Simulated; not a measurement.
# Cu4Pr4O8, r2SCAN: a self-consistent calculation at fixed positions

Program: an electronic-structure code (development build), plane waves with its own PAW datasets. The cell is a slab in vacuum. It was generated, and needn't be a real material.

## Input

Lengths are in Å, energies in eV and positions fractional. Keys for the starting density, mixing and convergence are left out.

```yaml
crystal:
  lattice:
    - [3.688393, 0.0, 0.0]
    - [1.937076, 3.210214, 0.0]
    - [0.0, 0.0, 33.61173]
  atoms:
    - { symbol: Cu, position: [0.903301, 0.953491, 0.028871] }
    - { symbol: Cu, position: [0.544259, 0.701985, 0.189287] }
    - { symbol: Cu, position: [0.289506, 0.324836, 0.358878] }
    - { symbol: Cu, position: [0.895284, 0.031176, 0.519705] }
    - { symbol: Pr, position: [0.305571, 0.26415, 0.108867] }
    - { symbol: Pr, position: [0.925179, 0.962044, 0.276272] }
    - { symbol: Pr, position: [0.565082, 0.681833, 0.436297] }
    - { symbol: Pr, position: [0.274144, 0.348737, 0.604195] }
    - { symbol: O, position: [0.952778, 0.921333, 0.078996] }
    - { symbol: O, position: [0.598377, 0.648012, 0.244627] }
    - { symbol: O, position: [0.239638, 0.344088, 0.405579] }
    - { symbol: O, position: [0.89113, 0.064957, 0.580871] }
    - { symbol: O, position: [0.542465, 0.654745, 0.136439] }
    - { symbol: O, position: [0.247083, 0.354911, 0.305316] }
    - { symbol: O, position: [0.878486, 0.043528, 0.471048] }
    - { symbol: O, position: [0.523881, 0.736175, 0.630686] }
kpoints:
  mp_grid: { grid: [6, 6, 1], shift: [0.5, 0.5, 0.0] }
magnetization:
  spin_polarized: false
scf:
  occupations: { method: fermi_dirac }
  lower_state_search: standard
hamiltonian:
  pseudopotentials: { kind: paw }
  xc: r2scan
basis:
  ecutwfc: 500
```

## Result

- Free energy: -58877.3944 eV per cell, -3679.8372 eV per atom (its zero depends on the PAW datasets)
- Energy extrapolated to zero smearing: -58876.8872 eV per cell
- Valence electrons: 176
- k-points at the start of the run: 18
- Spin: not polarised

Electrons near each atom are the smooth valence density's integral over a sphere (radii in Å: Cu 1.40, Pr 1.40, O 0.95). The spheres may overlap, only waves up to 11 Å⁻¹ are summed, and the values aren't ionic charges.

| Atom | Electrons |
|---|---|
| Cu 1 | 18.82 |
| Cu 2 | 19.02 |
| Cu 3 | 19.97 |
| Cu 4 | 19.26 |
| Pr 5 | 10.58 |
| Pr 6 | 10.53 |
| Pr 7 | 10.47 |
| Pr 8 | 10.62 |
| O 9 | 5.83 |
| O 10 | 5.72 |
| O 11 | 5.95 |
| O 12 | 5.76 |
| O 13 | 5.80 |
| O 14 | 5.79 |
| O 15 | 5.84 |
| O 16 | 5.67 |

Long-wave Fourier components of the smooth valence density, as its integral over the cell times exp(-iG·r), in electrons:

| h k l | d, Å | Re | Im |
|---|---|---|---|
| 0 0 1 | 33.612 | -32.1 | -67.5 |
| 0 0 2 | 16.806 | 23.4 | -28.0 |
| 0 0 3 | 11.204 | -0.88 | -3.41 |
| 0 0 4 | 8.403 | -7.26 | -20.6 |
| 0 0 5 | 6.722 | 13.7 | -6.03 |
| 0 0 6 | 5.602 | 4.26 | -9.13 |
| 0 0 7 | 4.802 | -8.03 | -17.5 |
| 0 0 8 | 4.202 | 13.2 | -8.81 |
| 0 0 9 | 3.735 | -14.1 | -2.75 |
| 0 0 10 | 3.361 | 9.87 | -14.4 |
| 1 1 0 | 3.238 | 12.1 | 16.1 |
| 1 1 1 | 3.223 | -1.48 | 2.48 |
| 1 1 -1 | 3.223 | 5.64 | -15.1 |
| 0 1 0 | 3.210 | 18.7 | 2.26 |

This state isn't known to be the ground state.
